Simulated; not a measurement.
# Cu2S4, a composed functional: a self-consistent calculation at fixed positions

Program: an electronic-structure code (development build), plane waves with its own PAW datasets. The cell is a known structure type with other elements put in, at an estimated volume. It was generated, and needn't be a real material.

## Input

Lengths are in Å, energies in eV and positions fractional. Keys for the starting density, mixing and convergence are left out.

```yaml
crystal:
  lattice:
    - [5.47426792, 0.0, 0.0]
    - [0.0, 5.47426792, 0.0]
    - [0.0, 0.0, 3.78600664]
  atoms:
    - { symbol: Cu, position: [0.0, 0.0, 0.0], spin: 1.0 }
    - { symbol: Cu, position: [0.5, 0.5, 0.5], spin: 1.0 }
    - { symbol: S, position: [0.3058, 0.3058, 0.0] }
    - { symbol: S, position: [0.1942, 0.8058, 0.5] }
    - { symbol: S, position: [0.6942, 0.6942, 0.0] }
    - { symbol: S, position: [0.8058, 0.1942, 0.5] }
kpoints:
  mp_grid: { grid: [4, 4, 5], shift: [0, 0, 0] }
magnetization:
  spin_polarized: true
scf:
  occupations: { method: fermi_dirac }
hamiltonian:
  pseudopotentials: { kind: paw }
  xc:
    exchange: pbe
    correlation: pbe
    exx: { coeff: 0.5, omega: 0.332 }
basis:
  ecutwfc: 420
```

## Result

- Free energy: -16854.8740 eV per cell, -2809.1457 eV per atom (its zero depends on the PAW datasets)
- Energy extrapolated to zero smearing: -16854.8551 eV per cell
- Valence electrons: 62
- k-points at the start of the run: 18
- Spin: collinear
- Total spin moment of the cell: about 6.0 μB

Electrons near each atom are the smooth valence density's integral over a sphere (radii in Å: Cu 1.40, S 1.32). The spheres may overlap, only waves up to 11 Å⁻¹ are summed, and the values aren't ionic charges. The spin moments are the program's own, from other spheres that don't overlap.

| Atom | Electrons | Spin moment, μB |
|---|---|---|
| Cu 1 | 18.69 | 0.68 |
| Cu 2 | 18.69 | 0.68 |
| S 3 | 5.15 | 0.83 |
| S 4 | 5.15 | 0.83 |
| S 5 | 5.15 | 0.83 |
| S 6 | 5.15 | 0.83 |

Long-wave Fourier components of the smooth valence density, as its integral over the cell times exp(-iG·r), in electrons:

| h k l | d, Å | Re | Im |
|---|---|---|---|
| 1 1 0 | 3.871 | 33.6 | 0.00 |
| 1 -1 0 | 3.871 | 33.6 | 0.00 |
| 0 1 1 | 3.114 | 25.7 | 0.00 |
| 0 1 -1 | 3.114 | 25.7 | 0.00 |
| 1 0 1 | 3.114 | 25.7 | 0.00 |
| 1 0 -1 | 3.114 | 25.7 | 0.00 |
| 0 2 0 | 2.737 | 21.2 | 0.00 |
| 2 0 0 | 2.737 | 21.2 | 0.00 |
| 1 1 1 | 2.707 | -7.34 | 0.00 |
| 1 1 -1 | 2.707 | -7.34 | 0.00 |
| 1 -1 1 | 2.707 | 7.34 | 0.00 |
| 1 -1 -1 | 2.707 | 7.34 | 0.00 |
| 1 2 0 | 2.448 | 4.00 | 0.00 |
| 1 -2 0 | 2.448 | -4.00 | 0.00 |

This state isn't known to be the ground state.
